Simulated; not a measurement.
# Ru3S2, PBEsol with spin-orbit coupling: a self-consistent calculation at fixed positions

Program: an electronic-structure code (development build), plane waves with its own PAW datasets. The cell is a known structure type with other elements put in, at an estimated volume. It was generated, and needn't be a real material.

## Input

Lengths are in Å, energies in eV and positions fractional. Keys for the starting density, mixing and convergence are left out.

```yaml
crystal:
  lattice:
    - [4.25430177, 0.0, 0.0]
    - [0.03897741, 4.25412392, 0.0]
    - [0.03897741, 0.03862372, 4.25394708]
  atoms:
    - { symbol: Ru, position: [0.5, 0.247, 0.753], spin: 2, spin_axis: [0.00916, 0.00908, 0.99992] }
    - { symbol: Ru, position: [0.753, 0.5, 0.247], spin: 2, spin_axis: [0.00916, 0.00908, 0.99992] }
    - { symbol: Ru, position: [0.247, 0.753, 0.5], spin: 2, spin_axis: [0.00916, 0.00908, 0.99992] }
    - { symbol: S, position: [0.255, 0.255, 0.255] }
    - { symbol: S, position: [0.745, 0.745, 0.745] }
kpoints:
  mp_grid: { grid: [4, 4, 4], shift: [0.5, 0.5, 0.5] }
magnetization:
  noncollinear: true
  spin_orbit: true
scf:
  occupations: { method: fermi_dirac, width: 0.0936 }
hamiltonian:
  pseudopotentials: { kind: paw_fr }
  xc: pbesol
basis:
  ecutwfc: 420
```

## Result

- Free energy: -19223.1655 eV per cell, -3844.6331 eV per atom (its zero depends on the PAW datasets)
- Energy extrapolated to zero smearing: -19223.0788 eV per cell
- Valence electrons: 60
- k-points at the start of the run: 64
- Spin: spinor wavefunctions, with every site's spin moment under 0.01 μB

Electrons near each atom are the smooth valence density's integral over a sphere (radii in Å: Ru 1.40, S 1.32). The spheres may overlap, only waves up to 11 Å⁻¹ are summed, and the values aren't ionic charges.

| Atom | Electrons |
|---|---|
| Ru 1 | 15.52 |
| Ru 2 | 15.52 |
| Ru 3 | 15.52 |
| S 4 | 5.84 |
| S 5 | 5.84 |

Long-wave Fourier components of the smooth valence density, as its integral over the cell times exp(-iG·r), in electrons:

| h k l | d, Å | Re | Im |
|---|---|---|---|
| 0 1 0 | 4.254 | -12.0 | 0.00 |
| 1 0 0 | 4.254 | -12.0 | 0.00 |
| 0 0 1 | 4.254 | -12.0 | 0.00 |
| 0 1 1 | 3.022 | 4.27 | 0.00 |
| 1 1 0 | 3.022 | 4.27 | 0.00 |
| 1 0 1 | 3.022 | 4.27 | 0.00 |
| 1 -1 0 | 2.994 | -4.94 | -19.5 |
| 1 0 -1 | 2.994 | -4.94 | 19.5 |
| 0 1 -1 | 2.994 | -4.94 | -19.5 |
| 1 1 1 | 2.479 | -23.3 | 0.00 |
| 1 -1 -1 | 2.449 | 7.60 | 0.00 |
| 1 -1 1 | 2.449 | 7.60 | 0.00 |
| 1 1 -1 | 2.449 | 7.60 | 0.00 |
| 0 2 0 | 2.127 | -8.50 | 0.00 |

This state isn't known to be the ground state.
